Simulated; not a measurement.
# Ge6V2Tb6In2N2, PBE: a self-consistent calculation at fixed positions

Program: an electronic-structure code (development build), plane waves with its own PAW datasets. The cell is a stack of two films. It was generated, and needn't be a real material.

## Input

Lengths are in Å, energies in eV and positions fractional. Keys for the starting density, mixing and convergence are left out.

```yaml
crystal:
  lattice:
    - [4.893543, 0.000703, -0.001738]
    - [-0.000703, -4.894639, 0.000627]
    - [-0.005614, -0.002025, 15.812944]
  atoms:
    - { symbol: Ge, position: [0.836949, 0.296469, 0.20523] }
    - { symbol: Ge, position: [0.124692, 0.708852, 0.119533] }
    - { symbol: Ge, position: [0.290375, 0.282984, 0.193907] }
    - { symbol: Ge, position: [0.120822, 0.75194, 0.244712] }
    - { symbol: Ge, position: [0.588694, 0.502394, 0.056606] }
    - { symbol: Ge, position: [0.672539, 0.043461, 0.031236] }
    - { symbol: V, position: [0.631311, 0.770159, 0.169894] }
    - { symbol: V, position: [0.110123, 0.268264, 0.046784] }
    - { symbol: Tb, position: [0.984421, 0.504872, 0.563817] }
    - { symbol: Tb, position: [0.940381, 0.50737, 0.881299] }
    - { symbol: Tb, position: [0.494562, 0.965981, 0.570206] }
    - { symbol: Tb, position: [0.436522, 0.972894, 0.894618] }
    - { symbol: Tb, position: [0.973713, 0.007134, 0.438849] }
    - { symbol: Tb, position: [0.852871, 0.019207, 0.724979] }
    - { symbol: In, position: [0.410634, 0.432244, 0.422103] }
    - { symbol: In, position: [0.501511, 0.525782, 0.734089] }
    - { symbol: "N", position: [0.957393, 0.96109, 0.58408] }
    - { symbol: "N", position: [0.967427, 0.932161, 0.892974] }
kpoints:
  mp_grid: { grid: [4, 4, 2], shift: [0.5, 0.5, 0.0] }
magnetization:
  spin_polarized: false
scf:
  occupations: { method: fermi_dirac }
  lower_state_search: "off"
hamiltonian:
  pseudopotentials: { kind: paw }
  xc: pbe
basis:
  ecutwfc: 420
```

## Result

- Free energy: -103189.1461 eV per cell, -5732.7303 eV per atom (its zero depends on the PAW datasets)
- Energy extrapolated to zero smearing: -103186.8104 eV per cell
- Valence electrons: 260
- k-points at the start of the run: 16
- Spin: not polarised

Electrons near each atom are the smooth valence density's integral over a sphere (radii in Å: Ge 1.40, V 1.40, Tb 1.40, In 1.40, N 1.02). The spheres may overlap, only waves up to 11 Å⁻¹ are summed, and the values aren't ionic charges.

| Atom | Electrons |
|---|---|
| Ge 1 | 13.19 |
| Ge 2 | 13.78 |
| Ge 3 | 13.33 |
| Ge 4 | 13.49 |
| Ge 5 | 13.40 |
| Ge 6 | 13.37 |
| V 7 | 12.48 |
| V 8 | 12.32 |
| Tb 9 | 17.01 |
| Tb 10 | 17.09 |
| Tb 11 | 17.02 |
| Tb 12 | 17.07 |
| Tb 13 | 16.98 |
| Tb 14 | 16.97 |
| In 15 | 11.46 |
| In 16 | 11.56 |
| N 17 | 4.89 |
| N 18 | 4.76 |

Long-wave Fourier components of the smooth valence density, as its integral over the cell times exp(-iG·r), in electrons:

| h k l | d, Å | Re | Im |
|---|---|---|---|
| 0 0 1 | 15.813 | 25.3 | -8.82 |
| 0 0 2 | 7.907 | 15.5 | -37.0 |
| 0 0 3 | 5.271 | -41.2 | 7.41 |
| 0 1 0 | 4.895 | 9.48 | 2.27 |
| 1 0 0 | 4.894 | 19.4 | 12.0 |
| 0 1 1 | 4.676 | -14.7 | 13.8 |
| 1 0 -1 | 4.676 | 9.93 | 11.1 |
| 0 1 -1 | 4.675 | -7.04 | -18.1 |
| 1 0 1 | 4.674 | -32.0 | -1.72 |
| 1 0 -2 | 4.162 | -11.1 | -3.88 |
| 0 1 2 | 4.162 | 12.2 | -0.05 |
| 0 1 -2 | 4.161 | 6.45 | -16.4 |
| 1 0 2 | 4.160 | 3.16 | 4.13 |
| 0 0 4 | 3.953 | -2.44 | 15.6 |

This state isn't known to be the ground state.
